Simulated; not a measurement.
# LiTm, r2SCAN with spin-orbit coupling: a self-consistent calculation at fixed positions

Program: an electronic-structure code (development build), plane waves with its own PAW datasets. The cell is a known structure type with other elements put in, at an estimated volume. It was generated, and needn't be a real material.

## Input

Lengths are in Å, energies in eV and positions fractional. Keys for the starting density, mixing and convergence are left out.

```yaml
crystal:
  lattice:
    - [0.0, 2.605724, 2.605724]
    - [2.605724, 0.0, 2.605724]
    - [2.605724, 2.605724, 0.0]
  atoms:
    - { symbol: Li, position: [0.5, 0.5, 0.5] }
    - { symbol: Tm, position: [0.0, 0.0, 0.0], spin: 2, spin_axis: [0.70711, 0.70711, 0.0] }
kpoints:
  mp_grid: { grid: [6, 6, 6], shift: [0.0, 0.0, 0.0] }
magnetization:
  noncollinear: true
  spin_orbit: true
scf:
  occupations: { method: fermi_dirac }
hamiltonian:
  pseudopotentials: { kind: paw_fr }
  xc: r2scan
basis:
  ecutwfc: 500
```

## Result

- Free energy: -13103.0686 eV per cell, -6551.5343 eV per atom (its zero depends on the PAW datasets)
- Energy extrapolated to zero smearing: -13102.9943 eV per cell
- Valence electrons: 26
- k-points at the start of the run: 46
- Spin: spinor wavefunctions
- Total spin moment of the cell: about (1.1, 1.1, 0.0) μB

Electrons near each atom are the smooth valence density's integral over a sphere (radii in Å: Li 1.40, Tm 1.40). The spheres may overlap, only waves up to 11 Å⁻¹ are summed, and the values aren't ionic charges. The spin moments are the program's own, under a smooth weight round each atom that overlaps its neighbours', so an atom can show some of a neighbour's spin and they needn't add up to the total.

| Atom | Electrons | Spin moment (x, y, z), μB |
|---|---|---|
| Li 1 | 3.10 | 0.00, 0.00, 0.00 |
| Tm 2 | 20.97 | 1.05, 1.05, 0.00 |

Long-wave Fourier components of the smooth valence density, as its integral over the cell times exp(-iG·r), in electrons:

| h k l | d, Å | Re | Im |
|---|---|---|---|
| 0 0 1 | 3.009 | 13.9 | 0.00 |
| 0 1 0 | 3.009 | 13.9 | 0.00 |
| 1 0 0 | 3.009 | 13.9 | 0.00 |
| 1 1 1 | 3.009 | 13.9 | 0.00 |
| 0 1 1 | 2.606 | 15.9 | 0.00 |
| 1 0 1 | 2.606 | 15.9 | 0.00 |
| 1 1 0 | 2.606 | 15.9 | 0.00 |
| 1 2 1 | 1.843 | 12.1 | 0.00 |
| 2 1 1 | 1.843 | 12.1 | 0.00 |
| 0 1 -1 | 1.843 | 12.1 | 0.00 |
| 1 0 -1 | 1.843 | 12.1 | 0.00 |
| 1 1 2 | 1.843 | 12.1 | 0.00 |
| 1 -1 0 | 1.843 | 12.1 | 0.00 |
| 0 1 2 | 1.571 | 7.43 | 0.00 |

A later search on this cell and these settings reached a state 26 meV per atom lower, so the state above isn't the ground state. An open f shell has many self-consistent states, and a run often ends in a higher one.
